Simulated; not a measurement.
# YLi3C2O6, r2SCAN: a self-consistent calculation at fixed positions

Program: an electronic-structure code (development build), plane waves with its own PAW datasets. The cell is a crystal's, with a point defect. It was generated, and needn't be a real material.

## Input

Lengths are in Å, energies in eV and positions fractional. Keys for the starting density, mixing and convergence are left out.

```yaml
crystal:
  lattice:
    - [4.421506, 2.659972, -0.031991]
    - [4.36053, -2.557465, -0.042603]
    - [2.784302, 0.01991, -5.861575]
  atoms:
    - { symbol: "Y", position: [0.643557, 0.748849, 0.168932] }
    - { symbol: Li, position: [0.292738, 0.3479, 0.297755] }
    - { symbol: Li, position: [0.325051, 0.2575, 0.829795] }
    - { symbol: Li, position: [0.719757, 0.633506, 0.673892] }
    - { symbol: C, position: [0.071411, 0.889532, 0.746526] }
    - { symbol: C, position: [0.921676, 0.050347, 0.266699] }
    - { symbol: O, position: [0.320175, 0.667408, 0.755063] }
    - { symbol: O, position: [0.734064, 0.304336, 0.234601] }
    - { symbol: O, position: [0.089211, 0.198988, 0.676264] }
    - { symbol: O, position: [0.748567, 0.959492, 0.820117] }
    - { symbol: O, position: [0.974269, 0.763291, 0.322694] }
    - { symbol: O, position: [0.20727, 0.067213, 0.192725] }
kpoints:
  mp_grid: { grid: [4, 4, 3], shift: [0.0, 0.0, 0.5] }
magnetization:
  spin_polarized: false
scf:
  occupations: { method: fermi_dirac, width: 0.0578 }
  lower_state_search: "off"
hamiltonian:
  pseudopotentials: { kind: paw }
  xc: r2scan
basis:
  ecutwfc: 500
```

## Result

- Free energy: -8390.9284 eV per cell, -699.2440 eV per atom (its zero depends on the PAW datasets)
- Energy extrapolated to zero smearing: -8390.9098 eV per cell
- Valence electrons: 64
- k-points at the start of the run: 26
- Spin: not polarised

Electrons near each atom are the smooth valence density's integral over a sphere (radii in Å: Y 1.40, Li 1.40, C 1.06, O 0.95). The spheres may overlap, only waves up to 11 Å⁻¹ are summed, and the values aren't ionic charges.

| Atom | Electrons |
|---|---|
| Y 1 | 9.52 |
| Li 2 | 3.14 |
| Li 3 | 3.41 |
| Li 4 | 3.16 |
| C 5 | 5.10 |
| C 6 | 6.20 |
| O 7 | 6.03 |
| O 8 | 6.25 |
| O 9 | 5.74 |
| O 10 | 5.84 |
| O 11 | 6.05 |
| O 12 | 5.97 |

Long-wave Fourier components of the smooth valence density, as its integral over the cell times exp(-iG·r), in electrons:

| h k l | d, Å | Re | Im |
|---|---|---|---|
| 0 0 1 | 5.838 | 3.20 | -5.50 |
| 1 0 0 | 4.399 | 6.74 | 2.58 |
| 0 1 0 | 4.308 | 9.56 | 4.75 |
| 1 1 1 | 4.242 | -6.18 | 1.03 |
| 1 0 1 | 4.005 | 2.05 | 2.47 |
| 0 1 1 | 3.953 | 2.12 | 1.34 |
| 1 1 0 | 3.950 | 1.52 | -3.22 |
| 1 0 -1 | 3.168 | -12.8 | 3.27 |
| 0 1 -1 | 3.124 | 4.02 | 1.42 |
| 1 1 2 | 3.075 | -25.5 | 3.72 |
| 0 0 2 | 2.919 | -30.3 | -3.12 |
| 1 1 -1 | 2.759 | 0.90 | -1.97 |
| 1 0 2 | 2.755 | -4.50 | 1.99 |
| 0 1 2 | 2.744 | -6.32 | -0.40 |

This state isn't known to be the ground state.
